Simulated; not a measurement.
# Au2Sc2, a composed functional: a self-consistent calculation at fixed positions

Program: an electronic-structure code (development build), plane waves with its own PAW datasets. The cell is a crystal's, with a point defect. It was generated, and needn't be a real material.

## Input

Lengths are in Å, energies in eV and positions fractional. Keys for the starting density, mixing and convergence are left out.

```yaml
crystal:
  lattice:
    - [6.619754, 0.005768, -0.03202]
    - [0.002884, 3.354554, 0.003215]
    - [-0.01601, 0.003215, 3.30672]
  atoms:
    - { symbol: Au, position: [0.227697, 0.502002, 0.465098] }
    - { symbol: Sc, position: [0.751155, 0.556651, 0.570674] }
    - { symbol: Au, position: [0.004909, 0.005942, 0.992743] }
    - { symbol: Sc, position: [0.484287, 0.021722, 0.049143] }
kpoints:
  mp_grid: { grid: [3, 5, 5], shift: [0.5, 0.0, 0.5] }
magnetization:
  spin_polarized: false
scf:
  occupations: { method: fermi_dirac }
  lower_state_search: "off"
hamiltonian:
  pseudopotentials: { kind: paw }
  xc: { exchange: { rpbe: 0.42, rpw86: 0.58 }, correlation: pbe }
basis:
  ecutwfc: 420
```

## Result

- Free energy: -30702.4933 eV per cell, -7675.6233 eV per atom (its zero depends on the PAW datasets)
- Energy extrapolated to zero smearing: -30702.4255 eV per cell
- Valence electrons: 60
- k-points at the start of the run: 38
- Spin: not polarised

Electrons near each atom are the smooth valence density's integral over a sphere (radii in Å: Au 1.40, Sc 1.40). The spheres may overlap, only waves up to 11 Å⁻¹ are summed, and the values aren't ionic charges.

| Atom | Electrons |
|---|---|
| Au 1 | 17.98 |
| Sc 2 | 9.73 |
| Au 3 | 18.00 |
| Sc 4 | 9.71 |

Long-wave Fourier components of the smooth valence density, as its integral over the cell times exp(-iG·r), in electrons:

| h k l | d, Å | Re | Im |
|---|---|---|---|
| 1 0 0 | 6.620 | 9.94 | -8.75 |
| 0 1 0 | 3.354 | 0.36 | 1.15 |
| 2 0 0 | 3.310 | 0.33 | -2.76 |
| 0 0 1 | 3.307 | 0.63 | -1.33 |
| 1 1 0 | 2.994 | 1.66 | 5.19 |
| 1 -1 0 | 2.990 | 5.96 | 4.25 |
| 1 0 -1 | 2.970 | 9.44 | 2.53 |
| 1 0 1 | 2.947 | -1.32 | 6.71 |
| 2 1 0 | 2.358 | 27.3 | -0.01 |
| 0 1 1 | 2.357 | 25.7 | -3.77 |
| 2 -1 0 | 2.354 | 27.0 | 5.68 |
| 0 1 -1 | 2.353 | 27.5 | -1.52 |
| 2 0 -1 | 2.351 | 26.7 | 4.08 |
| 2 0 1 | 2.328 | 25.9 | 1.37 |

This state isn't known to be the ground state.
